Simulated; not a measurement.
# Pd4In4Eu4, PBE: a self-consistent calculation at fixed positions

Program: an electronic-structure code (development build), plane waves with its own PAW datasets. The cell matches entry 1524227 of the Crystallography Open Database, at 0.990 times its volume per atom.

## Input

Lengths are in Å, energies in eV and positions fractional. Keys for the starting density, mixing and convergence are left out.

```yaml
crystal:
  lattice:
    - [7.449175, 0.0, 0.0]
    - [0.0, 4.449173, 0.0]
    - [0.0, 0.0, 8.500671]
  atoms:
    - { symbol: Pd, position: [0.1417, 0.25, 0.0623] }
    - { symbol: Pd, position: [0.3583, 0.75, 0.5623] }
    - { symbol: Pd, position: [0.6417, 0.25, 0.4377] }
    - { symbol: Pd, position: [0.8583, 0.75, 0.9377] }
    - { symbol: In, position: [0.2717, 0.25, 0.3741] }
    - { symbol: In, position: [0.2283, 0.75, 0.8741] }
    - { symbol: In, position: [0.7717, 0.25, 0.1259] }
    - { symbol: In, position: [0.7283, 0.75, 0.6259] }
    - { symbol: Eu, position: [0.0348, 0.25, 0.6771] }
    - { symbol: Eu, position: [0.4652, 0.75, 0.1771] }
    - { symbol: Eu, position: [0.5348, 0.25, 0.8229] }
    - { symbol: Eu, position: [0.9652, 0.75, 0.3229] }
kpoints:
  mp_grid: { grid: [3, 4, 2], shift: [0.5, 0.5, 0.0] }
magnetization:
  spin_polarized: false
scf:
  occupations: { method: fermi_dirac }
  lower_state_search: "off"
hamiltonian:
  pseudopotentials: { kind: paw }
  xc: pbe
basis:
  ecutwfc: 420
```

## Result

- Free energy: -85329.2100 eV per cell, -7110.7675 eV per atom (its zero depends on the PAW datasets)
- Energy extrapolated to zero smearing: -85327.4667 eV per cell
- Valence electrons: 192
- k-points at the start of the run: 8
- Spin: not polarised

Electrons near each atom are the smooth valence density's integral over a sphere (radii in Å: Pd 1.40, In 1.40, Eu 1.40). The spheres may overlap, only waves up to 11 Å⁻¹ are summed, and the values aren't ionic charges.

| Atom | Electrons |
|---|---|
| Pd 1 | 17.19 |
| Pd 2 | 17.19 |
| Pd 3 | 17.19 |
| Pd 4 | 17.19 |
| In 5 | 11.63 |
| In 6 | 11.63 |
| In 7 | 11.63 |
| In 8 | 11.63 |
| Eu 9 | 14.74 |
| Eu 10 | 14.74 |
| Eu 11 | 14.74 |
| Eu 12 | 14.74 |

Long-wave Fourier components of the smooth valence density, as its integral over the cell times exp(-iG·r), in electrons:

| h k l | d, Å | Re | Im |
|---|---|---|---|
| 1 0 1 | 5.603 | 16.8 | 0.00 |
| 1 0 -1 | 5.603 | 16.8 | 0.00 |
| 0 0 2 | 4.250 | 10.4 | 0.00 |
| 0 1 1 | 3.942 | -5.38 | 0.00 |
| 0 1 -1 | 3.942 | 5.38 | 0.00 |
| 2 0 0 | 3.725 | -4.56 | 0.00 |
| 1 0 2 | 3.692 | -2.02 | 0.00 |
| 1 0 -2 | 3.692 | 2.02 | 0.00 |
| 1 1 1 | 3.484 | -9.43 | 0.00 |
| 1 1 -1 | 3.484 | -9.43 | 0.00 |
| 1 -1 1 | 3.484 | 9.43 | 0.00 |
| 1 -1 -1 | 3.484 | 9.43 | 0.00 |
| 2 0 1 | 3.412 | 3.55 | 0.00 |
| 2 0 -1 | 3.412 | -3.55 | 0.00 |

This state isn't known to be the ground state.
